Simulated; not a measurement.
# Ba2Hg2S2O2, a composed functional: a self-consistent calculation at fixed positions

Program: an electronic-structure code (development build), plane waves with its own PAW datasets. The cell is a known structure type with other elements put in, at an estimated volume. It was generated, and needn't be a real material.

## Input

Lengths are in Å, energies in eV and positions fractional. Keys for the starting density, mixing and convergence are left out.

```yaml
crystal:
  lattice:
    - [4.109939, 0.0, 0.0]
    - [2.054969, -6.667201, 0.0]
    - [0.0, 0.0, -6.346084]
  atoms:
    - { symbol: Ba, position: [0.39205, 0.2159, 0.75] }
    - { symbol: Ba, position: [0.60795, 0.7841, 0.25] }
    - { symbol: Hg, position: [0.09778, 0.80444, 0.75] }
    - { symbol: Hg, position: [0.90222, 0.19556, 0.25] }
    - { symbol: S, position: [0.69394, 0.61212, 0.75] }
    - { symbol: S, position: [0.30606, 0.38788, 0.25] }
    - { symbol: O, position: [0.0, 0.0, 0.0] }
    - { symbol: O, position: [0.0, 0.0, 0.5] }
kpoints:
  mp_grid: { grid: [5, 3, 3], shift: [0.5, 0.5, 0.5] }
magnetization:
  spin_polarized: false
scf:
  occupations: { method: fermi_dirac }
  lower_state_search: "off"
hamiltonian:
  pseudopotentials: { kind: paw }
  xc: { exchange: { pbe: 0.35, slater: 0.65 }, correlation: pbe }
total_charge: 2
basis:
  ecutwfc: 420
```

## Result

- Free energy: -41592.6973 eV per cell, -5199.0872 eV per atom (its zero depends on the PAW datasets)
- Energy extrapolated to zero smearing: -41592.5984 eV per cell
- Valence electrons: 82
- k-points at the start of the run: 16
- Spin: not polarised

Electrons near each atom are the smooth valence density's integral over a sphere (radii in Å: Ba 1.40, Hg 1.40, S 1.32, O 0.95). The spheres may overlap, only waves up to 11 Å⁻¹ are summed, and the values aren't ionic charges.

| Atom | Electrons |
|---|---|
| Ba 1 | 7.24 |
| Ba 2 | 7.24 |
| Hg 3 | 18.79 |
| Hg 4 | 18.79 |
| S 5 | 5.15 |
| S 6 | 5.15 |
| O 7 | 5.53 |
| O 8 | 5.53 |

Long-wave Fourier components of the smooth valence density, as its integral over the cell times exp(-iG·r), in electrons:

| h k l | d, Å | Re | Im |
|---|---|---|---|
| 0 1 0 | 6.667 | 18.9 | 0.00 |
| 0 1 1 | 4.597 | -23.9 | 0.00 |
| 0 1 -1 | 4.597 | 23.9 | 0.00 |
| 1 0 0 | 3.928 | 24.0 | 0.00 |
| 1 1 0 | 3.928 | 24.0 | 0.00 |
| 1 0 1 | 3.340 | 14.9 | 0.00 |
| 1 0 -1 | 3.340 | -14.9 | 0.00 |
| 1 1 1 | 3.340 | -14.9 | 0.00 |
| 1 1 -1 | 3.340 | 14.9 | 0.00 |
| 0 2 0 | 3.334 | -17.8 | 0.00 |
| 0 0 2 | 3.173 | -29.6 | 0.00 |
| 1 2 0 | 3.018 | 9.74 | 0.00 |
| 1 -1 0 | 3.018 | 9.74 | 0.00 |
| 0 2 1 | 2.951 | -7.67 | 0.00 |

This state isn't known to be the ground state.
